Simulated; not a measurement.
# Cr2F4H2, r2SCAN: a self-consistent calculation at fixed positions

Program: an electronic-structure code (development build), plane waves with its own PAW datasets. The cell is a known structure type with other elements put in, at an estimated volume. It was generated, and needn't be a real material.

## Input

Lengths are in Å, energies in eV and positions fractional. Keys for the starting density, mixing and convergence are left out.

```yaml
crystal:
  lattice:
    - [5.14760673, 0.0, 0.0]
    - [0.0, 4.54786509, 0.0]
    - [0.0, 0.0, 3.13116034]
  atoms:
    - { symbol: Cr, position: [0.0, 0.262, 0.0] }
    - { symbol: Cr, position: [0.5, 0.738, 0.5] }
    - { symbol: F, position: [0.345, 0.509, 0.0] }
    - { symbol: F, position: [0.845, 0.491, 0.5] }
    - { symbol: F, position: [0.636, 0.015, 0.0] }
    - { symbol: F, position: [0.136, 0.985, 0.5] }
    - { symbol: H, position: [0.473, 0.215, 0.0] }
    - { symbol: H, position: [0.973, 0.785, 0.5] }
kpoints:
  mp_grid: { grid: [4, 4, 6], shift: [0.0, 0.5, 0.5] }
magnetization:
  spin_polarized: true
scf:
  occupations: { method: fermi_dirac }
hamiltonian:
  pseudopotentials: { kind: paw }
  xc: r2scan
basis:
  ecutwfc: 500
```

## Result

- Free energy: -10032.8451 eV per cell, -1254.1056 eV per atom (its zero depends on the PAW datasets)
- Energy extrapolated to zero smearing: -10032.7832 eV per cell
- Valence electrons: 58
- k-points at the start of the run: 18
- Spin: collinear
- Total spin moment of the cell: about 9.4 μB

Electrons near each atom are the smooth valence density's integral over a sphere (radii in Å: Cr 1.40, F 0.96, H 0.66). The spheres may overlap, only waves up to 11 Å⁻¹ are summed, and the values aren't ionic charges. The spin moments are the program's own, from other spheres that don't overlap.

| Atom | Electrons | Spin moment, μB |
|---|---|---|
| Cr 1 | 13.47 | 3.49 |
| Cr 2 | 13.47 | 3.49 |
| F 3 | 6.80 | 0.07 |
| F 4 | 6.80 | 0.07 |
| F 5 | 6.79 | 0.06 |
| F 6 | 6.79 | 0.06 |
| H 7 | 0.59 | 0.03 |
| H 8 | 0.59 | 0.03 |

Long-wave Fourier components of the smooth valence density, as its integral over the cell times exp(-iG·r), in electrons:

| h k l | d, Å | Re | Im |
|---|---|---|---|
| 0 1 0 | 4.548 | -1.50 | 0.00 |
| 1 1 0 | 3.408 | 1.15 | -18.9 |
| 1 -1 0 | 3.408 | -1.15 | 18.9 |
| 1 0 1 | 2.675 | 4.42 | -0.97 |
| 1 0 -1 | 2.675 | 4.42 | -0.97 |
| 0 1 1 | 2.579 | 0.00 | -18.4 |
| 0 1 -1 | 2.579 | 0.00 | -18.4 |
| 2 0 0 | 2.574 | 12.9 | -0.26 |
| 1 1 1 | 2.306 | -2.16 | 14.4 |
| 1 1 -1 | 2.306 | -2.16 | 14.4 |
| 1 -1 1 | 2.306 | -2.16 | 14.4 |
| 1 -1 -1 | 2.306 | -2.16 | 14.4 |
| 0 2 0 | 2.274 | 1.88 | 0.00 |
| 2 1 0 | 2.240 | 1.05 | -17.0 |

This state isn't known to be the ground state.
